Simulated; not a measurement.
# SnTl2As2S6, a composed functional: a self-consistent calculation at fixed positions

Program: an electronic-structure code (development build), plane waves with its own PAW datasets. The cell is strained, with displaced atoms. It was generated, and needn't be a real material.

## Input

Lengths are in Å, energies in eV and positions fractional. Keys for the starting density, mixing and convergence are left out.

```yaml
crystal:
  lattice:
    - [6.794171, -0.002093, -0.022812]
    - [-3.398898, 5.95549, 0.014339]
    - [-0.024465, 0.003632, 7.384647]
  atoms:
    - { symbol: Sn, position: [0.012065, 0.995528, 0.001709] }
    - { symbol: Tl, position: [0.328572, 0.638469, 0.371151] }
    - { symbol: Tl, position: [0.655695, 0.332856, 0.619011] }
    - { symbol: As, position: [0.36057, 0.673207, 0.934615] }
    - { symbol: As, position: [0.644288, 0.314844, 0.084955] }
    - { symbol: S, position: [0.203033, 0.329797, 0.774119] }
    - { symbol: S, position: [0.67643, 0.860723, 0.781779] }
    - { symbol: S, position: [0.135349, 0.813847, 0.739462] }
    - { symbol: S, position: [0.810714, 0.65471, 0.231723] }
    - { symbol: S, position: [0.329615, 0.120129, 0.23276] }
    - { symbol: S, position: [0.890287, 0.22533, 0.244927] }
kpoints:
  mp_grid: { grid: [3, 3, 3], shift: [0.0, 0.5, 0.5] }
magnetization:
  spin_polarized: false
scf:
  occupations: { method: cold, width: 0.0139 }
  lower_state_search: "off"
hamiltonian:
  pseudopotentials: { kind: paw }
  xc: { exchange: r2scan, correlation: pbe }
basis:
  ecutwfc: 500
```

## Result

- Free energy: -44118.4805 eV per cell, -4010.7710 eV per atom (its zero depends on the PAW datasets)
- Energy extrapolated to zero smearing: -44118.4805 eV per cell
- Valence electrons: 106
- k-points at the start of the run: 14
- Spin: not polarised

Electrons near each atom are the smooth valence density's integral over a sphere (radii in Å: Sn 1.40, Tl 1.40, As 1.40, S 1.32). The spheres may overlap, only waves up to 11 Å⁻¹ are summed, and the values aren't ionic charges.

| Atom | Electrons |
|---|---|
| Sn 1 | 12.05 |
| Tl 2 | 11.12 |
| Tl 3 | 11.10 |
| As 4 | 13.94 |
| As 5 | 14.13 |
| S 6 | 5.26 |
| S 7 | 5.38 |
| S 8 | 5.16 |
| S 9 | 5.30 |
| S 10 | 5.41 |
| S 11 | 5.25 |

Long-wave Fourier components of the smooth valence density, as the integral over the cell of the density times exp(-iG·r), in electrons:

| h k l | d, Å | Re | Im |
|---|---|---|---|
| 0 0 1 | 7.385 | 23.4 | -2.20 |
| 0 1 0 | 5.954 | -7.64 | -1.37 |
| 1 -1 0 | 5.903 | -3.73 | -1.27 |
| 1 0 0 | 5.900 | -10.2 | -1.75 |
| 0 1 1 | 4.638 | 3.15 | 3.64 |
| 0 1 -1 | 4.633 | 15.2 | -0.93 |
| 1 -1 -1 | 4.625 | 12.4 | -1.28 |
| 1 0 -1 | 4.621 | 0.14 | -0.21 |
| 1 0 1 | 4.597 | 7.19 | -1.08 |
| 1 -1 1 | 4.597 | 3.47 | 3.06 |
| 0 0 2 | 3.692 | 2.18 | -1.57 |
| 1 -2 0 | 3.428 | 38.7 | -6.06 |
| 1 1 0 | 3.427 | 38.0 | 0.80 |
| 2 -1 0 | 3.397 | 38.3 | -2.76 |

This state isn't known to be the ground state.
